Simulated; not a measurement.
# F4K2Be2, Hartree-Fock: a self-consistent calculation at fixed positions

Program: an electronic-structure code (development build), plane waves with its own PAW datasets. The cell is a known structure type with other elements put in, at an estimated volume. It was generated, and needn't be a real material.

## Input

Lengths are in Å, energies in eV and positions fractional. Keys for the starting density, mixing and convergence are left out.

```yaml
crystal:
  lattice:
    - [3.861244, 0.0, 0.0]
    - [0.0, 3.861244, 0.0]
    - [0.0, 0.0, 8.012258]
  atoms:
    - { symbol: F, position: [0.75, 0.25, 0.0] }
    - { symbol: F, position: [0.25, 0.75, 0.0] }
    - { symbol: K, position: [0.25, 0.25, 0.6598] }
    - { symbol: K, position: [0.75, 0.75, 0.3402] }
    - { symbol: Be, position: [0.25, 0.25, 0.0768] }
    - { symbol: Be, position: [0.75, 0.75, 0.9232] }
    - { symbol: F, position: [0.25, 0.25, 0.3188] }
    - { symbol: F, position: [0.75, 0.75, 0.6812] }
kpoints:
  mp_grid: { grid: [3, 3, 2], shift: [0, 0, 0] }
magnetization:
  spin_polarized: false
scf:
  occupations: { method: fermi_dirac }
hamiltonian:
  pseudopotentials: { kind: paw }
  xc: hf
basis:
  ecutwfc: 420
```

## Result

The hybrid ran on the mesh above. Its free energy and density were then corrected to a 5×5×3 mesh, by adding the change that a PBE run showed between the two meshes.

- Free energy: -6422.9461 eV per cell, -802.8683 eV per atom (its zero depends on the PAW datasets)
- Valence electrons: 50
- k-points at the start of the run: 6
- Spin: not polarised

Electrons near each atom are the smooth valence density's integral over a sphere (radii in Å: F 0.96, K 1.40, Be 1.31). The spheres may overlap, only waves up to 11 Å⁻¹ are summed, and the values aren't ionic charges.

| Atom | Electrons |
|---|---|
| F 1 | 6.82 |
| F 2 | 6.82 |
| K 3 | 7.85 |
| K 4 | 7.85 |
| Be 5 | 1.53 |
| Be 6 | 1.53 |
| F 7 | 6.81 |
| F 8 | 6.81 |

Long-wave Fourier components of the smooth valence density, as its integral over the cell times exp(-iG·r), in electrons:

| h k l | d, Å | Re | Im |
|---|---|---|---|
| 0 0 1 | 8.012 | 2.13 | 0.00 |
| 0 0 2 | 4.006 | -0.19 | 0.00 |
| 0 1 1 | 3.478 | -1.71 | 0.00 |
| 0 1 -1 | 3.478 | 1.71 | 0.00 |
| 1 0 1 | 3.478 | -1.71 | 0.00 |
| 1 0 -1 | 3.478 | 1.71 | 0.00 |
| 0 1 2 | 2.780 | -0.62 | 0.00 |
| 0 1 -2 | 2.780 | 0.62 | 0.00 |
| 1 0 2 | 2.780 | -0.62 | 0.00 |
| 1 0 -2 | 2.780 | 0.62 | 0.00 |
| 1 1 0 | 2.730 | -9.86 | 0.00 |
| 1 -1 0 | 2.730 | 9.86 | 0.00 |
| 0 0 3 | 2.671 | 29.5 | 0.00 |
| 1 1 1 | 2.584 | 18.8 | 0.00 |

This state isn't known to be the ground state.
